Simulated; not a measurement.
# Si2LuPt2, PBE: a self-consistent calculation at fixed positions

Program: an electronic-structure code (development build), plane waves with its own PAW datasets. The cell is strained, with displaced atoms. It was generated, and needn't be a real material.

## Input

Lengths are in Å, energies in eV and positions fractional. Keys for the starting density, mixing and convergence are left out.

```yaml
crystal:
  lattice:
    - [0.002123, 4.123225, -0.001499]
    - [4.119501, 0.002123, 0.00255]
    - [2.057718, 2.064493, -5.000791]
  atoms:
    - { symbol: Si, position: [0.374368, 0.368705, 0.255949] }
    - { symbol: Si, position: [0.637236, 0.640536, 0.73239] }
    - { symbol: Lu, position: [0.995171, 0.003788, 0.990412] }
    - { symbol: Pt, position: [0.746094, 0.244155, 0.506822] }
    - { symbol: Pt, position: [0.255448, 0.762275, 0.493121] }
kpoints:
  mp_grid: { grid: [5, 5, 4], shift: [0.5, 0.5, 0.0] }
magnetization:
  spin_polarized: false
scf:
  occupations: { method: fermi_dirac }
  lower_state_search: "off"
hamiltonian:
  pseudopotentials: { kind: paw }
  xc: pbe
basis:
  ecutwfc: 420
```

## Result

- Free energy: -41054.3987 eV per cell, -8210.8797 eV per atom (its zero depends on the PAW datasets)
- Energy extrapolated to zero smearing: -41054.3525 eV per cell
- Valence electrons: 69
- k-points at the start of the run: 51
- Spin: not polarised

Electrons near each atom are the smooth valence density's integral over a sphere (radii in Å: Si 1.40, Lu 1.40, Pt 1.40). The spheres may overlap, only waves up to 11 Å⁻¹ are summed, and the values aren't ionic charges.

| Atom | Electrons |
|---|---|
| Si 1 | 3.92 |
| Si 2 | 4.03 |
| Lu 3 | 22.76 |
| Pt 4 | 17.40 |
| Pt 5 | 17.40 |

Long-wave Fourier components of the smooth valence density, as its integral over the cell times exp(-iG·r), in electrons:

| h k l | d, Å | Re | Im |
|---|---|---|---|
| 0 0 1 | 5.001 | -8.76 | 1.27 |
| 1 0 1 | 3.813 | 16.4 | 1.76 |
| 1 0 0 | 3.811 | 16.1 | 0.69 |
| 0 1 0 | 3.811 | 18.4 | -0.42 |
| 0 1 1 | 3.807 | 16.4 | 0.70 |
| 1 1 1 | 2.916 | -2.42 | 1.60 |
| 1 -1 0 | 2.913 | -2.42 | 0.57 |
| 1 0 2 | 2.594 | 17.5 | 2.38 |
| 0 1 -1 | 2.593 | 14.7 | -1.34 |
| 1 0 -1 | 2.592 | 17.9 | -0.55 |
| 0 1 2 | 2.590 | 15.9 | 1.56 |
| 1 1 0 | 2.519 | 33.1 | -0.34 |
| 1 1 2 | 2.518 | 33.1 | 1.49 |
| 1 -1 1 | 2.518 | 32.9 | 2.02 |

This state isn't known to be the ground state.
